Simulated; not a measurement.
# InGe2, r2SCAN: a self-consistent calculation at fixed positions

Program: an electronic-structure code (development build), plane waves with its own PAW datasets. The cell is a known structure type with other elements put in, at an estimated volume. It was generated, and needn't be a real material.

## Input

Lengths are in Å, energies in eV and positions fractional. Keys for the starting density, mixing and convergence are left out.

```yaml
crystal:
  lattice:
    - [0.0, 3.528097, 0.0]
    - [3.528097, 0.0, 0.0]
    - [1.764048, 1.764048, -4.739552]
  atoms:
    - { symbol: In, position: [0.0, 0.0, 0.0] }
    - { symbol: Ge, position: [0.333, 0.333, 0.334] }
    - { symbol: Ge, position: [0.667, 0.667, 0.666] }
kpoints:
  mp_grid: { grid: [5, 5, 4], shift: [0.5, 0.5, 0.0] }
magnetization:
  spin_polarized: false
scf:
  occupations: { method: gaussian, width: 0.0313 }
  lower_state_search: "off"
hamiltonian:
  pseudopotentials: { kind: paw }
  xc: r2scan
basis:
  ecutwfc: 500
```

## Result

- Free energy: -14216.3099 eV per cell, -4738.7700 eV per atom (its zero depends on the PAW datasets)
- Energy extrapolated to zero smearing: -14216.3092 eV per cell
- Valence electrons: 41
- k-points at the start of the run: 33
- Spin: not polarised

Electrons near each atom are the smooth valence density's integral over a sphere (radii in Å: In 1.40, Ge 1.40). The spheres may overlap, only waves up to 11 Å⁻¹ are summed, and the values aren't ionic charges.

| Atom | Electrons |
|---|---|
| In 1 | 11.43 |
| Ge 2 | 12.75 |
| Ge 3 | 12.75 |

Long-wave Fourier components of the smooth valence density, as its integral over the cell times exp(-iG·r), in electrons:

| h k l | d, Å | Re | Im |
|---|---|---|---|
| 0 0 1 | 4.740 | -1.73 | 0.00 |
| 0 1 0 | 3.307 | -1.97 | 0.00 |
| 0 1 1 | 3.307 | -1.98 | 0.00 |
| 1 0 0 | 3.307 | -1.97 | 0.00 |
| 1 0 1 | 3.307 | -1.98 | 0.00 |
| 1 1 1 | 2.495 | 23.4 | 0.00 |
| 1 -1 0 | 2.495 | 23.4 | 0.00 |
| 0 0 2 | 2.370 | -2.27 | 0.00 |
| 0 1 2 | 2.354 | 22.3 | 0.00 |
| 0 1 -1 | 2.354 | 22.3 | 0.00 |
| 1 0 2 | 2.354 | 22.3 | 0.00 |
| 1 0 -1 | 2.354 | 22.3 | 0.00 |
| 1 -1 1 | 2.208 | -2.45 | 0.00 |
| 1 -1 -1 | 2.208 | -2.45 | 0.00 |

This state isn't known to be the ground state.
